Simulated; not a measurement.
# Ho2Cu2As4, a composed functional: a self-consistent calculation at fixed positions

Program: an electronic-structure code (development build), plane waves with its own PAW datasets. The cell is strained, with displaced atoms. It was generated, and needn't be a real material.

## Input

Lengths are in Å, energies in eV and positions fractional. Keys for the starting density, mixing and convergence are left out.

```yaml
crystal:
  lattice:
    - [3.811422, -0.016613, 0.017733]
    - [-0.016613, 3.856999, -0.039493]
    - [0.044946, -0.100101, 9.744639]
  atoms:
    - { symbol: Ho, position: [0.191845, 0.303443, 0.261568] }
    - { symbol: Ho, position: [0.826583, 0.782483, 0.757608] }
    - { symbol: Cu, position: [0.738791, 0.347947, 0.49594] }
    - { symbol: Cu, position: [0.261926, 0.795539, 0.476063] }
    - { symbol: As, position: [0.736355, 0.253667, 0.010903] }
    - { symbol: As, position: [0.285981, 0.80503, 0.010606] }
    - { symbol: As, position: [0.728794, 0.694445, 0.354953] }
    - { symbol: As, position: [0.2941, 0.18834, 0.689614] }
kpoints:
  mp_grid: { grid: [5, 5, 2], shift: [0.0, 0.0, 0.5] }
magnetization:
  spin_polarized: false
scf:
  occupations: { method: fermi_dirac }
  lower_state_search: "off"
hamiltonian:
  pseudopotentials: { kind: paw }
  xc:
    exchange: { pbe: { weight: 1.0, kappa: 0.771, mu: 0.1455 } }
    correlation: pbe
basis:
  ecutwfc: 420
```

## Result

- Free energy: -54905.6283 eV per cell, -6863.2035 eV per atom (its zero depends on the PAW datasets)
- Energy extrapolated to zero smearing: -54904.9965 eV per cell
- Valence electrons: 140
- k-points at the start of the run: 25
- Spin: not polarised

Electrons near each atom are the smooth valence density's integral over a sphere (radii in Å: Ho 1.40, Cu 1.40, As 1.40). The spheres may overlap, only waves up to 11 Å⁻¹ are summed, and the values aren't ionic charges.

| Atom | Electrons |
|---|---|
| Ho 1 | 19.19 |
| Ho 2 | 19.16 |
| Cu 3 | 19.24 |
| Cu 4 | 19.02 |
| As 5 | 14.07 |
| As 6 | 14.08 |
| As 7 | 15.17 |
| As 8 | 14.31 |

Long-wave Fourier components of the smooth valence density, as its integral over the cell times exp(-iG·r), in electrons:

| h k l | d, Å | Re | Im |
|---|---|---|---|
| 0 0 1 | 9.743 | -22.7 | -3.14 |
| 0 0 2 | 4.871 | 11.4 | 10.2 |
| 0 1 0 | 3.856 | -2.70 | 2.33 |
| 1 0 0 | 3.811 | 2.31 | -0.17 |
| 0 1 -1 | 3.611 | 18.8 | -18.1 |
| 0 1 1 | 3.561 | 0.28 | 10.8 |
| 1 0 1 | 3.560 | -9.73 | -0.69 |
| 1 0 -1 | 3.538 | 11.3 | -1.41 |
| 0 0 3 | 3.248 | 12.5 | -20.9 |
| 0 1 -2 | 3.054 | 17.2 | 10.9 |
| 1 0 2 | 3.015 | -26.0 | 7.92 |
| 0 1 2 | 2.994 | -20.2 | -1.32 |
| 1 0 -2 | 2.989 | -1.92 | 3.99 |
| 1 -1 0 | 2.722 | -4.63 | -17.0 |

This state isn't known to be the ground state.
